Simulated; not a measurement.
# BrDyO4Bi2, LDA +U: a self-consistent calculation at fixed positions

Program: an electronic-structure code (development build), plane waves with its own PAW datasets. The cell is a known structure type with other elements put in, at an estimated volume. It was generated, and needn't be a real material.

## Input

Lengths are in Å, energies in eV and positions fractional. Keys for the starting density, mixing and convergence are left out.

```yaml
crystal:
  lattice:
    - [3.837653, 0.0, 0.0]
    - [0.0, 3.837653, 0.0]
    - [0.0, 0.0, 9.072259]
  atoms:
    - { symbol: Br, position: [0.0, 0.0, 0.5] }
    - { symbol: Dy, position: [0.0, 0.0, 0.0] }
    - { symbol: O, position: [0.5, 0.0, 0.85] }
    - { symbol: O, position: [0.0, 0.5, 0.85] }
    - { symbol: O, position: [0.5, 0.0, 0.15] }
    - { symbol: O, position: [0.0, 0.5, 0.15] }
    - { symbol: Bi, position: [0.5, 0.5, 0.728] }
    - { symbol: Bi, position: [0.5, 0.5, 0.272] }
kpoints:
  mp_grid: { grid: [5, 5, 2], shift: [0.0, 0.0, 0.5] }
magnetization:
  spin_polarized: true
scf:
  occupations: { method: fermi_dirac }
hamiltonian:
  pseudopotentials: { kind: paw }
  xc: lda
  hubbard:
    projectors: all-electron-ortho-atomic
    sites:
      - { species: Dy, l: f, u_eff: 6.63 }
      - { species: O, l: p, u_eff: 0.0 }
    v: [{ species: [Dy, O], l: [f, p], v: 1.55, r_cut: 2.823 }]
basis:
  ecutwfc: 420
```

## Result

- Free energy: -39482.4661 eV per cell, -4935.3083 eV per atom (its zero depends on the PAW datasets)
- Energy extrapolated to zero smearing: -39482.4660 eV per cell
- Valence electrons: 81
- k-points at the start of the run: 25 (the crystal's symmetry wasn't imposed)
- Spin: collinear
- Total spin moment of the cell: about 5.0 μB

Electrons near each atom are the smooth valence density's integral over a sphere (radii in Å: Br 1.40, Dy 1.40, O 0.95, Bi 1.40). The spheres may overlap, only waves up to 11 Å⁻¹ are summed, and the values aren't ionic charges. The spin moments are the program's own, from other spheres that don't overlap.

| Atom | Electrons | Spin moment, μB |
|---|---|---|
| Br 1 | 6.06 | 0.00 |
| Dy 2 | 17.89 | 4.90 |
| O 3 | 5.69 | 0.00 |
| O 4 | 5.69 | 0.00 |
| O 5 | 5.69 | 0.00 |
| O 6 | 5.69 | 0.00 |
| Bi 7 | 12.80 | 0.00 |
| Bi 8 | 12.80 | 0.00 |

Long-wave Fourier components of the smooth valence density, as its integral over the cell times exp(-iG·r), in electrons:

| h k l | d, Å | Re | Im |
|---|---|---|---|
| 0 0 1 | 9.072 | 22.3 | 0.00 |
| 0 0 2 | 4.536 | -6.91 | 0.00 |
| 0 1 0 | 3.838 | -0.65 | 0.00 |
| 1 0 0 | 3.838 | -0.65 | 0.00 |
| 0 1 1 | 3.534 | 12.9 | 0.00 |
| 0 1 -1 | 3.534 | 12.9 | 0.00 |
| 1 0 1 | 3.534 | 12.9 | 0.00 |
| 1 0 -1 | 3.534 | 12.9 | 0.00 |
| 0 0 3 | 3.024 | -1.11 | 0.00 |
| 0 1 2 | 2.930 | 29.8 | 0.00 |
| 0 1 -2 | 2.930 | 29.8 | 0.00 |
| 1 0 2 | 2.930 | 29.8 | 0.00 |
| 1 0 -2 | 2.930 | 29.8 | 0.00 |
| 1 1 0 | 2.714 | 11.1 | 0.00 |

This state isn't known to be the ground state. An open f shell has many self-consistent states, and a run often ends in a higher one.
